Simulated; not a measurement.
# Ti2Ge2Cr2, PBE: a self-consistent calculation at fixed positions

Program: an electronic-structure code (development build), plane waves with its own PAW datasets. The cell is a known structure type with other elements put in, at an estimated volume. It was generated, and needn't be a real material.

## Input

Lengths are in Å, energies in eV and positions fractional. Keys for the starting density, mixing and convergence are left out.

```yaml
crystal:
  lattice:
    - [4.265527, 0.0, 0.0]
    - [-2.132764, 3.694059, 0.0]
    - [0.0, 0.0, 5.363181]
  atoms:
    - { symbol: Ti, position: [0.3333, 0.6667, 0.75] }
    - { symbol: Ti, position: [0.6666, 0.3333, 0.25] }
    - { symbol: Ge, position: [0.3333, 0.6667, 0.25] }
    - { symbol: Ge, position: [0.6666, 0.3333, 0.75] }
    - { symbol: Cr, position: [0.0, 0.0, 0.0] }
    - { symbol: Cr, position: [0.0, 0.0, 0.5] }
kpoints:
  mp_grid: { grid: [5, 5, 4], shift: [0.0, 0.0, 0.5] }
magnetization:
  spin_polarized: false
scf:
  occupations: { method: fermi_dirac, width: 0.0245 }
  lower_state_search: "off"
hamiltonian:
  pseudopotentials: { kind: paw }
  xc: pbe
basis:
  ecutwfc: 420
```

## Result

- Free energy: -20345.5303 eV per cell, -3390.9217 eV per atom (its zero depends on the PAW datasets)
- Energy extrapolated to zero smearing: -20345.5242 eV per cell
- Valence electrons: 80
- k-points at the start of the run: 18
- Spin: not polarised

Electrons near each atom are the smooth valence density's integral over a sphere (radii in Å: Ti 1.40, Ge 1.40, Cr 1.40). The spheres may overlap, only waves up to 11 Å⁻¹ are summed, and the values aren't ionic charges.

| Atom | Electrons |
|---|---|
| Ti 1 | 11.30 |
| Ti 2 | 11.30 |
| Ge 3 | 13.40 |
| Ge 4 | 13.40 |
| Cr 5 | 13.42 |
| Cr 6 | 13.42 |

Long-wave Fourier components of the smooth valence density, as its integral over the cell times exp(-iG·r), in electrons:

| h k l | d, Å | Re | Im |
|---|---|---|---|
| 0 1 0 | 3.694 | 2.00 | 0.00 |
| 1 -1 0 | 3.694 | 1.99 | -0.01 |
| 1 0 0 | 3.694 | 1.99 | -0.01 |
| 0 1 1 | 3.042 | 4.07 | 0.00 |
| 0 1 -1 | 3.042 | -4.07 | 0.00 |
| 1 -1 1 | 3.042 | 4.07 | 0.00 |
| 1 -1 -1 | 3.042 | -4.07 | 0.00 |
| 1 0 1 | 3.042 | -4.07 | 0.00 |
| 1 0 -1 | 3.042 | 4.07 | 0.00 |
| 0 0 2 | 2.682 | -14.1 | 0.00 |
| 0 1 2 | 2.170 | 27.4 | 0.00 |
| 0 1 -2 | 2.170 | 27.4 | 0.00 |
| 1 0 2 | 2.170 | 27.4 | 0.00 |
| 1 0 -2 | 2.170 | 27.4 | 0.00 |

This state isn't known to be the ground state.
